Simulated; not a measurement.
# Ni2As4Na2, r2SCAN: a self-consistent calculation at fixed positions

Program: an electronic-structure code (development build), plane waves with its own PAW datasets. The cell is a known structure type with other elements put in, then strained and with its atoms displaced. It was generated, and needn't be a real material.

## Input

Lengths are in Å, energies in eV and positions fractional. Keys for the starting density, mixing and convergence are left out.

```yaml
crystal:
  lattice:
    - [3.791308, 0.051309, 0.023393]
    - [0.051309, 3.981929, -0.07949]
    - [0.060387, -0.205195, 9.603473]
  atoms:
    - { symbol: Ni, position: [0.731699, 0.249778, 0.004458] }
    - { symbol: Ni, position: [0.267905, 0.741169, 0.011355] }
    - { symbol: As, position: [0.238966, 0.246893, 0.18219] }
    - { symbol: As, position: [0.763662, 0.749977, 0.827203] }
    - { symbol: Na, position: [0.27119, 0.25834, 0.740976] }
    - { symbol: Na, position: [0.73846, 0.765441, 0.274431] }
    - { symbol: As, position: [0.725574, 0.215993, 0.493595] }
    - { symbol: As, position: [0.241419, 0.731211, 0.509794] }
kpoints:
  mp_grid: { grid: [5, 5, 2], shift: [0.0, 0.5, 0.0] }
magnetization:
  spin_polarized: false
scf:
  occupations: { method: fermi_dirac, width: 0.0145 }
  lower_state_search: "off"
hamiltonian:
  pseudopotentials: { kind: paw }
  xc: r2scan
basis:
  ecutwfc: 500
```

## Result

- Free energy: -34126.6293 eV per cell, -4265.8287 eV per atom (its zero depends on the PAW datasets)
- Energy extrapolated to zero smearing: -34126.6266 eV per cell
- Valence electrons: 114
- k-points at the start of the run: 26
- Spin: not polarised

Electrons near each atom are the smooth valence density's integral over a sphere (radii in Å: Ni 1.38, As 1.40, Na 1.40). The spheres may overlap, only waves up to 11 Å⁻¹ are summed, and the values aren't ionic charges.

| Atom | Electrons |
|---|---|
| Ni 1 | 17.46 |
| Ni 2 | 17.45 |
| As 3 | 14.01 |
| As 4 | 13.98 |
| Na 5 | 8.43 |
| Na 6 | 8.46 |
| As 7 | 13.91 |
| As 8 | 13.91 |

Long-wave Fourier components of the smooth valence density, as its integral over the cell times exp(-iG·r), in electrons:

| h k l | d, Å | Re | Im |
|---|---|---|---|
| 0 0 1 | 9.597 | 17.0 | -1.71 |
| 0 0 2 | 4.798 | 26.2 | -1.32 |
| 0 1 0 | 3.978 | 0.84 | 0.14 |
| 1 0 0 | 3.790 | -4.25 | -0.08 |
| 0 1 -1 | 3.730 | 4.79 | 1.11 |
| 0 1 1 | 3.622 | -8.34 | -1.70 |
| 1 0 1 | 3.541 | -6.66 | -0.01 |
| 1 0 -1 | 3.509 | 3.94 | 0.05 |
| 0 0 3 | 3.199 | -9.08 | -2.31 |
| 0 1 -2 | 3.127 | 15.6 | 0.70 |
| 0 1 2 | 3.002 | -15.6 | 1.72 |
| 1 0 2 | 2.994 | -25.3 | 1.48 |
| 1 0 -2 | 2.955 | 17.8 | 0.95 |
| 1 1 0 | 2.782 | 12.7 | 7.16 |

This state isn't known to be the ground state.
